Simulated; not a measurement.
# Ge4BaNAl4, PBEsol: a self-consistent calculation at fixed positions

Program: an electronic-structure code (development build), plane waves with its own PAW datasets. The cell is a crystal's, with a point defect. It was generated, and needn't be a real material.

## Input

Lengths are in Å, energies in eV and positions fractional. Keys for the starting density, mixing and convergence are left out.

```yaml
crystal:
  lattice:
    - [-2.019182, 1.891988, 6.381261]
    - [4.026711, -0.008311, -0.00104]
    - [-0.016622, 7.803661, -0.078496]
  atoms:
    - { symbol: Ge, position: [0.72781, 0.360426, 0.33276] }
    - { symbol: Ge, position: [0.732482, 0.354547, 0.796759] }
    - { symbol: Ge, position: [0.285203, 0.657225, 0.16422] }
    - { symbol: Ge, position: [0.28422, 0.660119, 0.665256] }
    - { symbol: Ba, position: [0.993712, 0.997662, 0.003263] }
    - { symbol: "N", position: [0.986221, 0.022897, 0.49045] }
    - { symbol: Al, position: [0.499674, 0.235111, 0.65162] }
    - { symbol: Al, position: [0.497374, 0.248157, 0.125046] }
    - { symbol: Al, position: [0.509234, 0.75415, 0.846296] }
    - { symbol: Al, position: [0.523307, 0.7674, 0.364419] }
kpoints:
  mp_grid: { grid: [3, 5, 3], shift: [0.0, 0.5, 0.5] }
magnetization:
  spin_polarized: false
scf:
  occupations: { method: fermi_dirac, width: 0.0793 }
  lower_state_search: "off"
hamiltonian:
  pseudopotentials: { kind: paw }
  xc: pbesol
basis:
  ecutwfc: 420
```

## Result

- Free energy: -25346.8881 eV per cell, -2534.6888 eV per atom (its zero depends on the PAW datasets)
- Energy extrapolated to zero smearing: -25346.8096 eV per cell
- Valence electrons: 83
- k-points at the start of the run: 23
- Spin: not polarised

Electrons near each atom are the smooth valence density's integral over a sphere (radii in Å: Ge 1.40, Ba 1.40, N 1.02, Al 1.40). The spheres may overlap, only waves up to 11 Å⁻¹ are summed, and the values aren't ionic charges.

| Atom | Electrons |
|---|---|
| Ge 1 | 13.13 |
| Ge 2 | 13.22 |
| Ge 3 | 13.13 |
| Ge 4 | 13.19 |
| Ba 5 | 7.39 |
| N 6 | 4.12 |
| Al 7 | 2.72 |
| Al 8 | 2.36 |
| Al 9 | 2.59 |
| Al 10 | 2.41 |

Long-wave Fourier components of the smooth valence density, as its integral over the cell times exp(-iG·r), in electrons:

| h k l | d, Å | Re | Im |
|---|---|---|---|
| 0 0 1 | 7.505 | 0.78 | 1.19 |
| 1 0 0 | 6.399 | -4.76 | 1.46 |
| 1 0 1 | 5.702 | 1.90 | -3.39 |
| 1 0 -1 | 4.320 | 2.66 | -2.16 |
| 1 -1 0 | 3.842 | -22.0 | 0.91 |
| 0 1 0 | 3.840 | -16.5 | 0.83 |
| 0 0 2 | 3.753 | -17.2 | -3.45 |
| 1 0 2 | 3.711 | -20.5 | -1.33 |
| 1 -1 1 | 3.546 | 2.61 | -0.74 |
| 0 1 1 | 3.533 | 2.78 | 1.51 |
| 0 1 -1 | 3.315 | 0.93 | 2.45 |
| 1 -1 -1 | 3.306 | 1.43 | 2.63 |
| 2 0 1 | 3.286 | 2.17 | -0.50 |
| 2 0 0 | 3.200 | -27.8 | 4.15 |

This state isn't known to be the ground state.
